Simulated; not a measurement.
# P3Ag3Ca3S, r2SCAN: a self-consistent calculation at fixed positions

Program: an electronic-structure code (development build), plane waves with its own PAW datasets. The cell is a crystal's, with a point defect. It was generated, and needn't be a real material.

## Input

Lengths are in Å, energies in eV and positions fractional. Keys for the starting density, mixing and convergence are left out.

```yaml
crystal:
  lattice:
    - [7.38626, 0.007827, 0.000825]
    - [-3.686351, 6.392569, 0.021057]
    - [0.000489, 0.014688, 4.353408]
  atoms:
    - { symbol: P, position: [0.353288, 0.694181, 0.003812] }
    - { symbol: P, position: [0.672096, 0.337699, 0.025456] }
    - { symbol: Ag, position: [0.254758, 0.005376, 0.978127] }
    - { symbol: Ag, position: [0.739305, 0.745884, 0.990046] }
    - { symbol: Ag, position: [0.99405, 0.247113, 0.050274] }
    - { symbol: Ca, position: [0.576192, 0.974946, 0.461639] }
    - { symbol: Ca, position: [0.412514, 0.431867, 0.467698] }
    - { symbol: Ca, position: [0.980221, 0.563945, 0.512452] }
    - { symbol: P, position: [0.025233, 0.99831, 0.517908] }
    - { symbol: S, position: [0.999794, 0.290123, 0.581725] }
kpoints:
  mp_grid: { grid: [3, 3, 4], shift: [0.5, 0.5, 0.0] }
magnetization:
  spin_polarized: false
scf:
  occupations: { method: fermi_dirac }
  lower_state_search: "off"
hamiltonian:
  pseudopotentials: { kind: paw }
  xc: r2scan
total_charge: 2
basis:
  ecutwfc: 500
```

## Result

- Free energy: -31483.5716 eV per cell, -3148.3572 eV per atom (its zero depends on the PAW datasets)
- Energy extrapolated to zero smearing: -31483.5067 eV per cell
- Valence electrons: 106
- k-points at the start of the run: 19
- Spin: not polarised

Electrons near each atom are the smooth valence density's integral over a sphere (radii in Å: P 1.39, Ag 1.40, Ca 1.40, S 1.32). The spheres may overlap, only waves up to 11 Å⁻¹ are summed, and the values aren't ionic charges.

| Atom | Electrons |
|---|---|
| P 1 | 4.28 |
| P 2 | 4.21 |
| Ag 3 | 17.91 |
| Ag 4 | 17.91 |
| Ag 5 | 18.39 |
| Ca 6 | 8.37 |
| Ca 7 | 8.35 |
| Ca 8 | 8.73 |
| P 9 | 4.31 |
| S 10 | 6.04 |

Long-wave Fourier components of the smooth valence density, as its integral over the cell times exp(-iG·r), in electrons:

| h k l | d, Å | Re | Im |
|---|---|---|---|
| 1 0 0 | 6.402 | 13.6 | 0.87 |
| 0 1 0 | 6.396 | 9.06 | -3.83 |
| 1 -1 0 | 6.391 | 9.52 | 6.52 |
| 0 0 1 | 4.353 | 23.8 | -2.56 |
| 1 1 0 | 3.696 | -16.6 | -25.3 |
| 2 -1 0 | 3.693 | -17.4 | 17.2 |
| 1 -2 0 | 3.690 | -15.6 | -18.5 |
| 0 1 1 | 3.610 | 11.2 | 3.70 |
| 1 0 1 | 3.606 | 10.1 | 1.40 |
| 1 -1 -1 | 3.603 | 8.31 | -4.37 |
| 1 0 -1 | 3.594 | 6.98 | 0.11 |
| 1 -1 1 | 3.593 | 19.8 | -3.20 |
| 0 1 -1 | 3.588 | 20.0 | 1.41 |
| 2 0 0 | 3.201 | 1.53 | 1.60 |

This state isn't known to be the ground state.
